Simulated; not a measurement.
# Li2SbAu, a composed functional: a self-consistent calculation at fixed positions

Program: an electronic-structure code (development build), plane waves with its own PAW datasets. The cell is a known structure type with other elements put in, at an estimated volume, with no exact symmetry. It was generated, and needn't be a real material.

## Input

Lengths are in Å, energies in eV and positions fractional. Keys for the starting density, mixing and convergence are left out.

```yaml
crystal:
  lattice:
    - [-0.06454783, 3.34770303, 3.35987938]
    - [3.29725169, 0.00347881, 3.29185374]
    - [3.36917299, 3.35159869, -0.0684435]
  atoms:
    - { symbol: Li, position: [0.21686, 0.265191, 0.248258] }
    - { symbol: Li, position: [0.493367, 0.454689, 0.499708] }
    - { symbol: Sb, position: [0.055454, 0.985755, 0.954653] }
    - { symbol: Au, position: [0.746378, 0.737873, 0.731995] }
kpoints:
  mp_grid: { grid: [3, 3, 3], shift: [0, 0, 0] }
magnetization:
  spin_polarized: false
scf:
  occupations: { method: fermi_dirac }
hamiltonian:
  pseudopotentials: { kind: paw }
  xc:
    exchange: pbe
    correlation: pbe
    exx: { coeff: 0.482, omega: 0.176 }
basis:
  ecutwfc: 420
```

## Result

The hybrid ran on the mesh above. Its free energy and density were then corrected to a 5×5×5 mesh, by adding the change that a PBE run showed between the two meshes.

- Free energy: -20059.7618 eV per cell, -5014.9405 eV per atom (its zero depends on the PAW datasets)
- Valence electrons: 40
- k-points at the start of the run: 14
- Spin: not polarised

Electrons near each atom are the smooth valence density's integral over a sphere (radii in Å: Li 1.40, Sb 1.40, Au 1.40). The spheres may overlap, only waves up to 11 Å⁻¹ are summed, and the values aren't ionic charges.

| Atom | Electrons |
|---|---|
| Li 1 | 2.63 |
| Li 2 | 2.56 |
| Sb 3 | 13.17 |
| Au 4 | 17.85 |

Long-wave Fourier components of the smooth valence density, as the integral over the cell of the density times exp(-iG·r), in electrons:

| h k l | d, Å | Re | Im |
|---|---|---|---|
| 0 0 1 | 3.932 | 6.68 | 15.1 |
| 1 0 0 | 3.926 | 8.20 | 8.40 |
| 1 1 1 | 3.827 | 11.3 | -12.1 |
| 0 1 0 | 3.822 | 7.33 | 12.3 |
| 0 1 1 | 3.363 | -3.69 | 1.88 |
| 1 1 0 | 3.358 | -3.52 | -3.37 |
| 1 0 1 | 3.348 | -3.01 | -2.73 |
| 1 0 -1 | 2.426 | 18.4 | -4.64 |
| 1 1 2 | 2.375 | 18.4 | 5.80 |
| 0 1 -1 | 2.371 | 19.1 | -1.38 |
| 2 1 1 | 2.371 | 18.6 | 1.07 |
| 1 -1 0 | 2.370 | 18.6 | -3.32 |
| 1 2 1 | 2.330 | 18.2 | 4.30 |
| 0 1 2 | 2.051 | 5.57 | -2.28 |

This state isn't known to be the ground state.
